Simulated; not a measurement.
# Hg3S8P2, a composed functional: a self-consistent calculation at fixed positions

Program: an electronic-structure code (development build), plane waves with its own PAW datasets. The cell is a known structure type with other elements put in, then strained and with its atoms displaced. It was generated, and needn't be a real material.

## Input

Lengths are in Å, energies in eV and positions fractional. Keys for the starting density, mixing and convergence are left out.

```yaml
crystal:
  lattice:
    - [7.114736, 0.091847, -0.089838]
    - [-3.477826, 6.208162, -0.047314]
    - [-0.095134, -0.112781, 7.610297]
  atoms:
    - { symbol: Hg, position: [0.494377, 4.6e-05, 0.010185] }
    - { symbol: Hg, position: [0.001132, 0.489049, 0.003861] }
    - { symbol: Hg, position: [0.499694, 0.508418, 0.003813] }
    - { symbol: S, position: [0.175824, 0.816196, 0.171311] }
    - { symbol: S, position: [0.160801, 0.336898, 0.185681] }
    - { symbol: S, position: [0.65625, 0.838024, 0.180399] }
    - { symbol: S, position: [0.813131, 0.15774, 0.837813] }
    - { symbol: S, position: [0.345941, 0.186031, 0.829086] }
    - { symbol: S, position: [0.821457, 0.659866, 0.819748] }
    - { symbol: P, position: [0.326128, 0.651684, 0.291268] }
    - { symbol: P, position: [0.668379, 0.336594, 0.70876] }
    - { symbol: S, position: [0.337946, 0.670252, 0.577261] }
    - { symbol: S, position: [0.666387, 0.342198, 0.422867] }
kpoints:
  mp_grid: { grid: [3, 3, 3], shift: [0.5, 0.5, 0.5] }
magnetization:
  spin_polarized: false
scf:
  occupations: { method: cold, width: 0.0113 }
  lower_state_search: "off"
hamiltonian:
  pseudopotentials: { kind: paw }
  xc: { exchange: r2scan, correlation: pbe }
total_charge: -1
basis:
  ecutwfc: 500
```

## Result

- Free energy: -50234.1459 eV per cell, -3864.1651 eV per atom (its zero depends on the PAW datasets)
- Energy extrapolated to zero smearing: -50234.1458 eV per cell
- Valence electrons: 119
- k-points at the start of the run: 14
- Spin: not polarised

Electrons near each atom are the smooth valence density's integral over a sphere (radii in Å: Hg 1.40, S 1.32, P 1.39). The spheres may overlap, only waves up to 11 Å⁻¹ are summed, and the values aren't ionic charges.

| Atom | Electrons |
|---|---|
| Hg 1 | 18.89 |
| Hg 2 | 18.90 |
| Hg 3 | 18.81 |
| S 4 | 5.63 |
| S 5 | 5.59 |
| S 6 | 5.51 |
| S 7 | 5.53 |
| S 8 | 5.49 |
| S 9 | 5.48 |
| P 10 | 5.06 |
| P 11 | 4.89 |
| S 12 | 5.26 |
| S 13 | 5.26 |

Long-wave Fourier components of the smooth valence density, as its integral over the cell times exp(-iG·r), in electrons:

| h k l | d, Å | Re | Im |
|---|---|---|---|
| 0 0 1 | 7.606 | 57.4 | -2.38 |
| 0 1 0 | 6.250 | -22.9 | -0.21 |
| 1 0 0 | 6.249 | -23.0 | -0.31 |
| 1 -1 0 | 6.116 | -22.1 | 2.42 |
| 1 0 -1 | 4.916 | -0.79 | -0.69 |
| 0 1 -1 | 4.899 | -17.8 | -0.60 |
| 1 -1 -1 | 4.782 | -20.2 | -0.14 |
| 0 1 1 | 4.762 | -1.15 | -0.74 |
| 1 -1 1 | 4.750 | -1.32 | 3.71 |
| 1 0 1 | 4.745 | -19.3 | -0.22 |
| 0 0 2 | 3.803 | 31.4 | -2.66 |
| 1 1 0 | 3.635 | -10.0 | -1.31 |
| 1 -2 0 | 3.557 | -10.0 | -2.33 |
| 2 -1 0 | 3.556 | -9.68 | 1.76 |

This state isn't known to be the ground state.
